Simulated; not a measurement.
# Bi2O2I2, LDA: a self-consistent calculation at fixed positions

Program: an electronic-structure code (development build), plane waves with its own PAW datasets. The cell is strained, with displaced atoms. It was generated, and needn't be a real material.

## Input

Lengths are in Å, energies in eV and positions fractional. Keys for the starting density, mixing and convergence are left out.

```yaml
crystal:
  lattice:
    - [4.056173, -0.024252, 0.00377]
    - [-0.024252, 4.063195, -0.0098]
    - [0.008637, -0.02245, 9.279393]
  atoms:
    - { symbol: Bi, position: [0.959694, 0.488047, 0.114771] }
    - { symbol: Bi, position: [0.519654, 0.926243, 0.843303] }
    - { symbol: O, position: [0.985018, 0.953543, 0.985883] }
    - { symbol: O, position: [0.548196, 0.482938, 0.978945] }
    - { symbol: I, position: [0.011271, 0.508897, 0.6481] }
    - { symbol: I, position: [0.545307, 0.987866, 0.346433] }
kpoints:
  mp_grid: { grid: [5, 5, 2], shift: [0.5, 0.5, 0.5] }
magnetization:
  spin_polarized: false
scf:
  occupations: { method: cold, width: 0.1464 }
  lower_state_search: "off"
hamiltonian:
  pseudopotentials: { kind: paw }
  xc: lda
basis:
  ecutwfc: 420
```

## Result

- Free energy: -39994.3208 eV per cell, -6665.7201 eV per atom (its zero depends on the PAW datasets)
- Energy extrapolated to zero smearing: -39994.3208 eV per cell
- Valence electrons: 76
- k-points at the start of the run: 25
- Spin: not polarised

Electrons near each atom are the smooth valence density's integral over a sphere (radii in Å: Bi 1.40, O 0.95, I 1.40). The spheres may overlap, only waves up to 11 Å⁻¹ are summed, and the values aren't ionic charges.

| Atom | Electrons |
|---|---|
| Bi 1 | 12.68 |
| Bi 2 | 12.62 |
| O 3 | 5.58 |
| O 4 | 5.63 |
| I 5 | 15.07 |
| I 6 | 15.05 |

Long-wave Fourier components of the smooth valence density, as its integral over the cell times exp(-iG·r), in electrons:

| h k l | d, Å | Re | Im |
|---|---|---|---|
| 0 0 1 | 9.279 | 10.9 | 3.30 |
| 0 0 2 | 4.640 | -1.02 | 1.36 |
| 0 1 0 | 4.063 | -1.20 | 6.32 |
| 1 0 0 | 4.056 | 0.46 | 8.39 |
| 0 1 -1 | 3.728 | 1.62 | 7.99 |
| 1 0 1 | 3.719 | 5.10 | 7.77 |
| 0 1 1 | 3.715 | -6.06 | -4.47 |
| 1 0 -1 | 3.714 | -2.43 | -1.92 |
| 0 0 3 | 3.093 | 15.9 | -1.24 |
| 0 1 -2 | 3.064 | -0.38 | -34.6 |
| 1 0 2 | 3.056 | 2.05 | -33.5 |
| 1 0 -2 | 3.051 | 7.62 | 35.0 |
| 0 1 2 | 3.049 | -8.63 | 32.3 |
| 1 -1 0 | 2.888 | -24.3 | 3.82 |

This state isn't known to be the ground state.
